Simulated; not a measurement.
# Al2Rh4Tl4, a composed functional: a self-consistent calculation at fixed positions

Program: an electronic-structure code (development build), plane waves with its own PAW datasets. The cell is a known structure type with other elements put in, then strained and with its atoms displaced. It was generated, and needn't be a real material.

## Input

Lengths are in Å, energies in eV and positions fractional. Keys for the starting density, mixing and convergence are left out.

```yaml
crystal:
  lattice:
    - [6.882389, 0.053971, -0.034179]
    - [0.053971, 7.010629, -0.008074]
    - [-0.021351, -0.005044, 4.275455]
  atoms:
    - { symbol: Al, position: [0.962361, 0.990365, 0.997328] }
    - { symbol: Al, position: [0.48129, 0.538603, 0.028486] }
    - { symbol: Rh, position: [0.360613, 0.863535, 0.019173] }
    - { symbol: Rh, position: [0.090975, 0.355561, 0.043228] }
    - { symbol: Rh, position: [0.617461, 0.142234, 0.004293] }
    - { symbol: Rh, position: [0.863204, 0.604318, 0.991866] }
    - { symbol: Tl, position: [0.16936, 0.688606, 0.467518] }
    - { symbol: Tl, position: [0.32375, 0.18165, 0.523002] }
    - { symbol: Tl, position: [0.801846, 0.317137, 0.516868] }
    - { symbol: Tl, position: [0.684082, 0.814039, 0.544022] }
kpoints:
  mp_grid: { grid: [2, 2, 3], shift: [0, 0, 0] }
magnetization:
  spin_polarized: false
scf:
  occupations: { method: cold, width: 0.0241 }
hamiltonian:
  pseudopotentials: { kind: paw }
  xc: { preset: r2scan0, exx: 0.171 }
basis:
  ecutwfc: 500
```

## Result

The hybrid ran on the mesh above. Its free energy and density were then corrected to a 3×3×4 mesh, by adding the change that an r2SCAN run showed between the two meshes.

- Free energy: -72563.7293 eV per cell, -7256.3729 eV per atom (its zero depends on the PAW datasets)
- Valence electrons: 126
- k-points at the start of the run: 8
- Spin: not polarised

Electrons near each atom are the smooth valence density's integral over a sphere (radii in Å: Al 1.40, Rh 1.40, Tl 1.40). The spheres may overlap, only waves up to 11 Å⁻¹ are summed, and the values aren't ionic charges.

| Atom | Electrons |
|---|---|
| Al 1 | 1.85 |
| Al 2 | 1.92 |
| Rh 3 | 16.29 |
| Rh 4 | 16.29 |
| Rh 5 | 16.24 |
| Rh 6 | 16.37 |
| Tl 7 | 11.31 |
| Tl 8 | 11.26 |
| Tl 9 | 11.32 |
| Tl 10 | 11.30 |

Long-wave Fourier components of the smooth valence density, as its integral over the cell times exp(-iG·r), in electrons:

| h k l | d, Å | Re | Im |
|---|---|---|---|
| 0 1 0 | 7.010 | -1.65 | -2.19 |
| 1 0 0 | 6.881 | 1.19 | 3.19 |
| 1 1 0 | 4.949 | -27.6 | -5.98 |
| 1 -1 0 | 4.873 | -34.1 | -4.27 |
| 0 0 1 | 4.275 | 19.4 | -2.15 |
| 0 1 -1 | 3.654 | -0.65 | -3.97 |
| 1 0 -1 | 3.648 | 7.89 | 4.25 |
| 0 1 1 | 3.646 | -2.16 | 0.40 |
| 1 0 1 | 3.615 | -5.19 | -1.71 |
| 0 2 0 | 3.505 | -24.9 | -0.02 |
| 2 0 0 | 3.441 | -17.2 | -0.11 |
| 1 1 -1 | 3.249 | -12.9 | -4.97 |
| 1 -1 -1 | 3.223 | -20.8 | -4.51 |
| 1 1 1 | 3.221 | -13.4 | -7.92 |

This state isn't known to be the ground state.
